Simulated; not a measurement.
# PdEr2O4, r2SCAN: a self-consistent calculation at fixed positions

Program: an electronic-structure code (development build), plane waves with its own PAW datasets. The cell is a crystal's, with a point defect. It was generated, and needn't be a real material.

## Input

Lengths are in Å, energies in eV and positions fractional. Keys for the starting density, mixing and convergence are left out.

```yaml
crystal:
  lattice:
    - [1.751655, 3.019879, -0.023736]
    - [-1.725168, 3.004587, -0.065493]
    - [0.144359, -0.1781, 12.119899]
  atoms:
    - { symbol: Pd, position: [0.699942, 0.63024, 0.735645] }
    - { symbol: Er, position: [0.024525, 0.053155, 0.004372] }
    - { symbol: Er, position: [0.979705, 0.039679, 0.50864] }
    - { symbol: O, position: [0.329376, 0.392046, 0.088382] }
    - { symbol: O, position: [0.646479, 0.652914, 0.588327] }
    - { symbol: O, position: [0.325806, 0.412134, 0.414273] }
    - { symbol: O, position: [0.649395, 0.676364, 0.902275] }
kpoints:
  mp_grid: { grid: [6, 6, 2], shift: [0.0, 0.0, 0.5] }
magnetization:
  spin_polarized: false
scf:
  occupations: { method: fermi_dirac }
  lower_state_search: standard
hamiltonian:
  pseudopotentials: { kind: paw }
  xc: r2scan
basis:
  ecutwfc: 500
```

## Result

- Free energy: -33458.0958 eV per cell, -4779.7280 eV per atom (its zero depends on the PAW datasets)
- Energy extrapolated to zero smearing: -33457.8011 eV per cell
- Valence electrons: 86
- k-points at the start of the run: 36
- Spin: not polarised

Electrons near each atom are the smooth valence density's integral over a sphere (radii in Å: Pd 1.40, Er 1.40, O 0.95). The spheres may overlap, only waves up to 11 Å⁻¹ are summed, and the values aren't ionic charges.

| Atom | Electrons |
|---|---|
| Pd 1 | 17.55 |
| Er 2 | 20.01 |
| Er 3 | 20.18 |
| O 4 | 5.62 |
| O 5 | 5.87 |
| O 6 | 5.57 |
| O 7 | 5.67 |

Long-wave Fourier components of the smooth valence density, as its integral over the cell times exp(-iG·r), in electrons:

| h k l | d, Å | Re | Im |
|---|---|---|---|
| 0 0 1 | 12.113 | -1.77 | 18.2 |
| 0 0 2 | 6.057 | 32.2 | -5.77 |
| 0 0 3 | 4.038 | 2.71 | -12.2 |
| 0 0 4 | 3.028 | 28.4 | -1.15 |
| 1 0 0 | 3.023 | 15.4 | 9.83 |
| 1 1 0 | 3.011 | 17.0 | -17.9 |
| 0 1 0 | 2.998 | 7.68 | 2.62 |
| 1 1 -1 | 2.943 | -20.9 | 2.56 |
| 1 0 1 | 2.937 | -18.6 | -8.82 |
| 0 1 -1 | 2.935 | 16.2 | 3.86 |
| 1 0 -1 | 2.929 | 19.2 | -1.17 |
| 1 1 1 | 2.902 | 16.8 | -9.91 |
| 0 1 1 | 2.887 | -13.6 | -8.03 |
| 1 1 -2 | 2.729 | 30.9 | 3.49 |

This state isn't known to be the ground state.
